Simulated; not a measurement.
# Cu6S8P2, a composed functional: a self-consistent calculation at fixed positions

Program: an electronic-structure code (development build), plane waves with its own PAW datasets. The cell is strained, with displaced atoms. It was generated, and needn't be a real material.

## Input

Lengths are in Å, energies in eV and positions fractional. Keys for the starting density, mixing and convergence are left out.

```yaml
crystal:
  lattice:
    - [6.932223, -0.042621, -0.089036]
    - [-0.037089, 6.247188, -0.064246]
    - [-0.074406, -0.061697, 5.997276]
  atoms:
    - { symbol: Cu, position: [0.489279, 0.338257, 0.578274] }
    - { symbol: Cu, position: [0.972892, 0.638325, 0.071996] }
    - { symbol: Cu, position: [0.267811, 0.806595, 0.544846] }
    - { symbol: Cu, position: [0.258976, 0.173782, 0.035804] }
    - { symbol: Cu, position: [0.777077, 0.840778, 0.558434] }
    - { symbol: Cu, position: [0.76689, 0.187992, 0.060128] }
    - { symbol: S, position: [0.239195, 0.160149, 0.69239] }
    - { symbol: S, position: [0.290784, 0.843358, 0.200318] }
    - { symbol: S, position: [0.763622, 0.166525, 0.714688] }
    - { symbol: S, position: [0.753261, 0.820487, 0.213854] }
    - { symbol: S, position: [0.989686, 0.309548, 0.23705] }
    - { symbol: S, position: [0.494036, 0.711828, 0.759717] }
    - { symbol: S, position: [0.021916, 0.639595, 0.692787] }
    - { symbol: S, position: [0.524067, 0.360865, 0.226174] }
    - { symbol: P, position: [0.992756, 0.323588, 0.58487] }
    - { symbol: P, position: [0.509758, 0.639076, 0.111685] }
kpoints:
  mp_grid: { grid: [3, 3, 3], shift: [0.5, 0.0, 0.5] }
magnetization:
  spin_polarized: false
scf:
  occupations: { method: methfessel_paxton, width: 0.1277 }
  lower_state_search: "off"
hamiltonian:
  pseudopotentials: { kind: paw }
  xc: { exchange: { rpbe: 0.42, rpw86: 0.58 }, correlation: pbe }
basis:
  ecutwfc: 420
```

## Result

- Free energy: -48687.1497 eV per cell, -3042.9469 eV per atom (its zero depends on the PAW datasets)
- Energy extrapolated to zero smearing: -48687.1497 eV per cell
- Valence electrons: 172
- k-points at the start of the run: 14
- Spin: not polarised

Electrons near each atom are the smooth valence density's integral over a sphere (radii in Å: Cu 1.40, S 1.32, P 1.39). The spheres may overlap, only waves up to 11 Å⁻¹ are summed, and the values aren't ionic charges.

| Atom | Electrons |
|---|---|
| Cu 1 | 18.89 |
| Cu 2 | 18.85 |
| Cu 3 | 19.20 |
| Cu 4 | 18.87 |
| Cu 5 | 19.03 |
| Cu 6 | 19.33 |
| S 7 | 5.80 |
| S 8 | 5.69 |
| S 9 | 5.83 |
| S 10 | 5.86 |
| S 11 | 5.86 |
| S 12 | 5.61 |
| S 13 | 5.68 |
| S 14 | 5.92 |
| P 15 | 5.46 |
| P 16 | 5.67 |

Long-wave Fourier components of the smooth valence density, as the integral over the cell of the density times exp(-iG·r), in electrons:

| h k l | d, Å | Re | Im |
|---|---|---|---|
| 1 0 0 | 6.930 | 1.29 | 2.39 |
| 0 1 0 | 6.246 | 6.30 | -2.13 |
| 0 0 1 | 5.995 | -0.35 | 0.58 |
| 1 -1 0 | 4.669 | -0.99 | -18.9 |
| 1 1 0 | 4.611 | -0.82 | 18.1 |
| 1 0 -1 | 4.592 | 17.4 | 14.3 |
| 1 0 1 | 4.478 | 26.5 | -6.53 |
| 0 1 -1 | 4.371 | 0.95 | -29.1 |
| 0 1 1 | 4.281 | -6.19 | -23.7 |
| 1 1 -1 | 3.713 | -11.9 | -13.1 |
| 1 -1 -1 | 3.686 | -10.1 | -10.8 |
| 1 -1 1 | 3.681 | -12.3 | 4.04 |
| 1 1 1 | 3.599 | -21.4 | -5.44 |
| 2 0 0 | 3.465 | -25.8 | 21.5 |

This state isn't known to be the ground state.
